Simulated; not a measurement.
# Sn, PBEsol: a self-consistent calculation at fixed positions

Program: an electronic-structure code (development build), plane waves with its own PAW datasets. The system is an isolated atom, molecule or cluster in a periodic box.

## Input

Lengths are in Å, energies in eV and positions fractional. Keys for the starting density, mixing and convergence are left out.

```yaml
crystal:
  lattice:
    - [8.897878, 0.0, 0.0]
    - [0.0, 9.960828, 0.0]
    - [0.0, 0.0, 8.994304]
  atoms:
    - { symbol: Sn, position: [0.747121, 0.649996, 0.27515] }
kpoints:
  mp_grid: { grid: [1, 1, 1], shift: [0.0, 0.0, 0.0] }
magnetization:
  spin_polarized: false
scf:
  occupations: { method: gaussian, width: 0.0115 }
  lower_state_search: "off"
hamiltonian:
  pseudopotentials: { kind: paw }
  xc: pbesol
basis:
  ecutwfc: 420
```

## Result

- Free energy: -5945.5512 eV per cell, -5945.5512 eV per atom (its zero depends on the PAW datasets)
- Energy extrapolated to zero smearing: -5945.5423 eV per cell
- Valence electrons: 14
- k-points at the start of the run: 1
- Spin: not polarised

Electrons near each atom are the smooth valence density's integral over a sphere (radii in Å: Sn 1.40). The spheres may overlap, only waves up to 11 Å⁻¹ are summed, and the values aren't ionic charges.

| Atom | Electrons |
|---|---|
| Sn 1 | 11.97 |

Long-wave Fourier components of the smooth valence density, as its integral over the cell times exp(-iG·r), in electrons:

| h k l | d, Å | Re | Im |
|---|---|---|---|
| 0 1 0 | 9.961 | -7.70 | 10.6 |
| 0 0 1 | 8.994 | -2.03 | -12.8 |
| 1 0 0 | 8.898 | -0.23 | 12.9 |
| 0 1 1 | 6.676 | 10.9 | 5.52 |
| 0 1 -1 | 6.676 | -8.60 | -8.62 |
| 1 1 0 | 6.636 | -9.70 | -7.32 |
| 1 -1 0 | 6.636 | 9.96 | -6.97 |
| 1 0 1 | 6.326 | 11.9 | -1.67 |
| 1 0 -1 | 6.326 | -11.8 | -2.10 |
| 1 1 1 | 5.340 | -5.33 | 10.0 |
| 1 1 -1 | 5.340 | 8.18 | -7.88 |
| 1 -1 1 | 5.340 | -7.89 | -8.17 |
| 1 -1 -1 | 5.340 | 4.96 | 10.2 |
| 0 2 0 | 4.980 | -3.41 | -10.5 |

This state isn't known to be the ground state.
